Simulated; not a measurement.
# Li4As4Ag4, a composed functional: a self-consistent calculation at fixed positions

Program: an electronic-structure code (development build), plane waves with its own PAW datasets. The cell is a known structure type with other elements put in, at an estimated volume. It was generated, and needn't be a real material.

## Input

Lengths are in Å, energies in eV and positions fractional. Keys for the starting density, mixing and convergence are left out.

```yaml
crystal:
  lattice:
    - [6.979127, 0.0, 0.0]
    - [0.0, 4.155967, 0.0]
    - [0.0, 0.0, 7.599353]
  atoms:
    - { symbol: Li, position: [0.0173, 0.25, 0.6967] }
    - { symbol: Li, position: [0.4827, 0.75, 0.1967] }
    - { symbol: Li, position: [0.5173, 0.25, 0.8033] }
    - { symbol: Li, position: [0.9827, 0.75, 0.3033] }
    - { symbol: As, position: [0.2592, 0.25, 0.3887] }
    - { symbol: As, position: [0.2408, 0.75, 0.8887] }
    - { symbol: As, position: [0.7592, 0.25, 0.1113] }
    - { symbol: As, position: [0.7408, 0.75, 0.6113] }
    - { symbol: Ag, position: [0.144, 0.25, 0.0661] }
    - { symbol: Ag, position: [0.356, 0.75, 0.5661] }
    - { symbol: Ag, position: [0.644, 0.25, 0.4339] }
    - { symbol: Ag, position: [0.856, 0.75, 0.9339] }
kpoints:
  mp_grid: { grid: [3, 4, 3], shift: [0.5, 0.5, 0.0] }
magnetization:
  spin_polarized: false
scf:
  occupations: { method: fermi_dirac }
  lower_state_search: "off"
hamiltonian:
  pseudopotentials: { kind: paw }
  xc: { exchange: slater, correlation: pbe }
basis:
  ecutwfc: 420
```

## Result

- Free energy: -49366.6415 eV per cell, -4113.8868 eV per atom (its zero depends on the PAW datasets)
- Energy extrapolated to zero smearing: -49366.5301 eV per cell
- Valence electrons: 148
- k-points at the start of the run: 8
- Spin: not polarised

Electrons near each atom are the smooth valence density's integral over a sphere (radii in Å: Li 1.40, As 1.40, Ag 1.40). The spheres may overlap, only waves up to 11 Å⁻¹ are summed, and the values aren't ionic charges.

| Atom | Electrons |
|---|---|
| Li 1 | 2.56 |
| Li 2 | 2.56 |
| Li 3 | 2.56 |
| Li 4 | 2.56 |
| As 5 | 14.02 |
| As 6 | 14.02 |
| As 7 | 14.02 |
| As 8 | 14.02 |
| Ag 9 | 18.18 |
| Ag 10 | 18.18 |
| Ag 11 | 18.18 |
| Ag 12 | 18.18 |

Long-wave Fourier components of the smooth valence density, as its integral over the cell times exp(-iG·r), in electrons:

| h k l | d, Å | Re | Im |
|---|---|---|---|
| 1 0 1 | 5.140 | 36.0 | 0.00 |
| 1 0 -1 | 5.140 | 36.0 | 0.00 |
| 0 0 2 | 3.800 | 40.5 | 0.00 |
| 0 1 1 | 3.646 | -44.2 | 0.00 |
| 0 1 -1 | 3.646 | 44.2 | 0.00 |
| 2 0 0 | 3.490 | -48.9 | 0.00 |
| 1 0 2 | 3.337 | 10.2 | 0.00 |
| 1 0 -2 | 3.337 | -10.2 | 0.00 |
| 1 1 1 | 3.232 | -5.75 | 0.00 |
| 1 1 -1 | 3.232 | -5.75 | 0.00 |
| 1 -1 1 | 3.232 | 5.75 | 0.00 |
| 1 -1 -1 | 3.232 | 5.75 | 0.00 |
| 2 0 1 | 3.171 | -15.8 | 0.00 |
| 2 0 -1 | 3.171 | 15.8 | 0.00 |

This state isn't known to be the ground state.
